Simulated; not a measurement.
# W2O4, PBE +U: a self-consistent calculation at fixed positions

Program: an electronic-structure code (development build), plane waves with its own PAW datasets. The cell is a known structure type with other elements put in, at an estimated volume. It was generated, and needn't be a real material.

## Input

Lengths are in Å, energies in eV and positions fractional. Keys for the starting density, mixing and convergence are left out.

```yaml
crystal:
  lattice:
    - [4.80095749, 0.0, 0.0]
    - [0.0, 4.80095749, 0.0]
    - [0.0, 0.0, 3.15591745]
  atoms:
    - { symbol: W, position: [0.0, 0.0, 0.0], spin: 2.0 }
    - { symbol: W, position: [0.5, 0.5, 0.5], spin: 2.0 }
    - { symbol: O, position: [0.304, 0.304, 0.0] }
    - { symbol: O, position: [0.696, 0.696, 0.0] }
    - { symbol: O, position: [0.804, 0.196, 0.5] }
    - { symbol: O, position: [0.196, 0.804, 0.5] }
kpoints:
  mp_grid: { grid: [4, 4, 6], shift: [0.5, 0.5, 0.0] }
magnetization:
  spin_polarized: true
scf:
  occupations: { method: fermi_dirac, width: 0.0268 }
hamiltonian:
  pseudopotentials: { kind: paw }
  xc: pbe
  hubbard:
    projectors: all-electron-ortho-atomic
    sites: [{ species: W, l: d, u_eff: 2.83 }]
basis:
  ecutwfc: 420
```

## Result

- Free energy: -23034.1774 eV per cell, -3839.0296 eV per atom (its zero depends on the PAW datasets)
- Energy extrapolated to zero smearing: -23034.1770 eV per cell
- Valence electrons: 52
- k-points at the start of the run: 12
- Spin: collinear
- Total spin moment of the cell: about 4.0 μB

Electrons near each atom are the smooth valence density's integral over a sphere (radii in Å: W 1.40, O 0.95). The spheres may overlap, only waves up to 11 Å⁻¹ are summed, and the values aren't ionic charges. The spin moments are the program's own, from other spheres that don't overlap.

| Atom | Electrons | Spin moment, μB |
|---|---|---|
| W 1 | 12.62 | 1.09 |
| W 2 | 12.62 | 1.09 |
| O 3 | 5.78 | -0.03 |
| O 4 | 5.78 | -0.03 |
| O 5 | 5.78 | -0.03 |
| O 6 | 5.78 | -0.03 |

Long-wave Fourier components of the smooth valence density, as its integral over the cell times exp(-iG·r), in electrons:

| h k l | d, Å | Re | Im |
|---|---|---|---|
| 1 1 0 | 3.395 | 18.4 | 0.00 |
| 1 -1 0 | 3.395 | 18.4 | 0.00 |
| 0 1 1 | 2.637 | 6.92 | 0.00 |
| 0 1 -1 | 2.637 | 6.92 | 0.00 |
| 1 0 1 | 2.637 | 6.92 | 0.00 |
| 1 0 -1 | 2.637 | 6.92 | 0.00 |
| 0 2 0 | 2.401 | -0.67 | 0.00 |
| 2 0 0 | 2.401 | -0.67 | 0.00 |
| 1 1 1 | 2.311 | -12.8 | 0.00 |
| 1 1 -1 | 2.311 | -12.8 | 0.00 |
| 1 -1 1 | 2.311 | 12.8 | 0.00 |
| 1 -1 -1 | 2.311 | 12.8 | 0.00 |
| 1 2 0 | 2.147 | 7.91 | 0.00 |
| 1 -2 0 | 2.147 | -7.91 | 0.00 |

This state isn't known to be the ground state.
